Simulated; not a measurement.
# Sb4Er4, PBE: a self-consistent calculation at fixed positions

Program: an electronic-structure code (development build), plane waves with its own PAW datasets. The cell is a known structure type with other elements put in, at an estimated volume. It was generated, and needn't be a real material.

## Input

Lengths are in Å, energies in eV and positions fractional. Keys for the starting density, mixing and convergence are left out.

```yaml
crystal:
  lattice:
    - [4.14228342, 4.14228342, 0.0]
    - [6.21342564, 2.07114221, -6.16815451]
    - [2.07114221, 6.21342564, -6.16815451]
  atoms:
    - { symbol: Sb, position: [0.222, 0.889, 0.889] }
    - { symbol: Sb, position: [0.722, 0.389, 0.389] }
    - { symbol: Sb, position: [0.278, 0.611, 0.611] }
    - { symbol: Sb, position: [0.778, 0.111, 0.111] }
    - { symbol: Er, position: [0.146, 0.177, 0.177], spin: 3.0 }
    - { symbol: Er, position: [0.646, 0.677, 0.677], spin: -3.0 }
    - { symbol: Er, position: [0.354, 0.323, 0.323], spin: 3.0 }
    - { symbol: Er, position: [0.854, 0.823, 0.823], spin: -3.0 }
kpoints:
  mp_grid: { grid: [4, 4, 4], shift: [0.5, 0.5, 0.5] }
magnetization:
  spin_polarized: true
scf:
  occupations: { method: fermi_dirac }
hamiltonian:
  pseudopotentials: { kind: paw }
  xc: pbe
basis:
  ecutwfc: 420
```

## Result

- Free energy: -74288.9373 eV per cell, -9286.1172 eV per atom (its zero depends on the PAW datasets)
- Energy extrapolated to zero smearing: -74288.5922 eV per cell
- Valence electrons: 148
- k-points at the start of the run: 32 (the crystal's symmetry wasn't imposed)
- Spin: collinear
- Total spin moment of the cell: about 0.0 μB

Electrons near each atom are the smooth valence density's integral over a sphere (radii in Å: Sb 1.40, Er 1.40). The spheres may overlap, only waves up to 11 Å⁻¹ are summed, and the values aren't ionic charges. The spin moments are the program's own, from other spheres that don't overlap.

| Atom | Electrons | Spin moment, μB |
|---|---|---|
| Sb 1 | 13.41 | 0.00 |
| Sb 2 | 13.41 | 0.00 |
| Sb 3 | 13.41 | 0.00 |
| Sb 4 | 13.41 | 0.00 |
| Er 5 | 20.16 | 2.46 |
| Er 6 | 20.16 | -2.46 |
| Er 7 | 20.16 | 2.46 |
| Er 8 | 20.16 | -2.46 |

Long-wave Fourier components of the smooth valence density, as its integral over the cell times exp(-iG·r), in electrons:

| h k l | d, Å | Re | Im |
|---|---|---|---|
| 0 1 1 | 6.168 | -38.6 | 0.00 |
| 1 1 2 | 3.927 | 3.45 | 0.00 |
| 1 2 1 | 3.927 | 3.45 | 0.00 |
| 1 0 1 | 3.927 | 3.45 | 0.00 |
| 1 1 0 | 3.927 | 3.45 | 0.00 |
| 0 2 2 | 3.084 | -49.8 | 0.00 |
| 0 1 -1 | 2.929 | 91.5 | 0.00 |
| 2 2 2 | 2.929 | 91.5 | 0.00 |
| 1 2 3 | 2.918 | 38.5 | 0.00 |
| 1 3 2 | 2.918 | 38.5 | 0.00 |
| 1 0 -1 | 2.918 | 38.5 | 0.00 |
| 1 -1 0 | 2.918 | 38.5 | 0.00 |
| 2 3 3 | 2.646 | -27.0 | 0.00 |
| 0 0 2 | 2.646 | -27.0 | 0.00 |

This state isn't known to be the ground state. An open f shell has many self-consistent states, and a run often ends in a higher one.
